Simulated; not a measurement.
# I4H4O8, PBE: a self-consistent calculation at fixed positions

Program: an electronic-structure code (development build), plane waves with its own PAW datasets. The cell is a known structure type with other elements put in, at an estimated volume. It was generated, and needn't be a real material.

## Input

Lengths are in Å, energies in eV and positions fractional. Keys for the starting density, mixing and convergence are left out.

```yaml
crystal:
  lattice:
    - [5.3986, 0.0, 0.0]
    - [0.0, 5.621805, 0.0]
    - [0.0, 0.0, 7.628672]
  atoms:
    - { symbol: I, position: [0.20529, 0.6001, 0.16435] }
    - { symbol: I, position: [0.29471, 0.3999, 0.66435] }
    - { symbol: I, position: [0.70529, 0.8999, 0.83565] }
    - { symbol: I, position: [0.79471, 0.1001, 0.33565] }
    - { symbol: H, position: [0.3659, 0.3221, 0.0846] }
    - { symbol: H, position: [0.1341, 0.6779, 0.5846] }
    - { symbol: H, position: [0.8659, 0.1779, 0.9154] }
    - { symbol: H, position: [0.6341, 0.8221, 0.4154] }
    - { symbol: O, position: [0.9369, 0.4463, 0.2431] }
    - { symbol: O, position: [0.5631, 0.5537, 0.7431] }
    - { symbol: O, position: [0.4369, 0.0537, 0.7569] }
    - { symbol: O, position: [0.0631, 0.9463, 0.2569] }
    - { symbol: O, position: [0.1046, 0.6642, 0.9502] }
    - { symbol: O, position: [0.3954, 0.3358, 0.4502] }
    - { symbol: O, position: [0.6046, 0.8358, 0.0498] }
    - { symbol: O, position: [0.8954, 0.1642, 0.5498] }
kpoints:
  mp_grid: { grid: [4, 3, 3], shift: [0.5, 0.5, 0.5] }
magnetization:
  spin_polarized: false
scf:
  occupations: { method: fermi_dirac }
  lower_state_search: "off"
hamiltonian:
  pseudopotentials: { kind: paw }
  xc: pbe
basis:
  ecutwfc: 420
```

## Result

- Free energy: -34631.4694 eV per cell, -2164.4668 eV per atom (its zero depends on the PAW datasets)
- Energy extrapolated to zero smearing: -34631.4694 eV per cell
- Valence electrons: 120
- k-points at the start of the run: 8
- Spin: not polarised

Electrons near each atom are the smooth valence density's integral over a sphere (radii in Å: I 1.40, H 0.66, O 0.95). The spheres may overlap, only waves up to 11 Å⁻¹ are summed, and the values aren't ionic charges.

| Atom | Electrons |
|---|---|
| I 1 | 15.85 |
| I 2 | 15.85 |
| I 3 | 15.85 |
| I 4 | 15.85 |
| H 5 | 0.60 |
| H 6 | 0.60 |
| H 7 | 0.60 |
| H 8 | 0.60 |
| O 9 | 5.79 |
| O 10 | 5.79 |
| O 11 | 5.79 |
| O 12 | 5.79 |
| O 13 | 5.77 |
| O 14 | 5.77 |
| O 15 | 5.77 |
| O 16 | 5.77 |

Long-wave Fourier components of the smooth valence density, as its integral over the cell times exp(-iG·r), in electrons:

| h k l | d, Å | Re | Im |
|---|---|---|---|
| 0 1 1 | 4.526 | 0.00 | 30.0 |
| 0 1 -1 | 4.526 | 0.00 | 30.0 |
| 1 0 1 | 4.407 | 0.00 | -25.1 |
| 1 0 -1 | 4.407 | 0.00 | 25.1 |
| 1 1 0 | 3.894 | 0.00 | 36.6 |
| 1 -1 0 | 3.894 | 0.00 | 36.6 |
| 0 0 2 | 3.814 | -24.3 | 0.00 |
| 1 1 1 | 3.468 | -12.5 | -19.6 |
| 1 1 -1 | 3.468 | -12.5 | 19.6 |
| 1 -1 1 | 3.468 | -12.5 | 19.6 |
| 1 -1 -1 | 3.468 | -12.5 | -19.6 |
| 0 1 2 | 3.156 | 0.00 | 26.3 |
| 0 1 -2 | 3.156 | 0.00 | -26.3 |
| 1 0 2 | 3.115 | -28.9 | 0.00 |

This state isn't known to be the ground state.
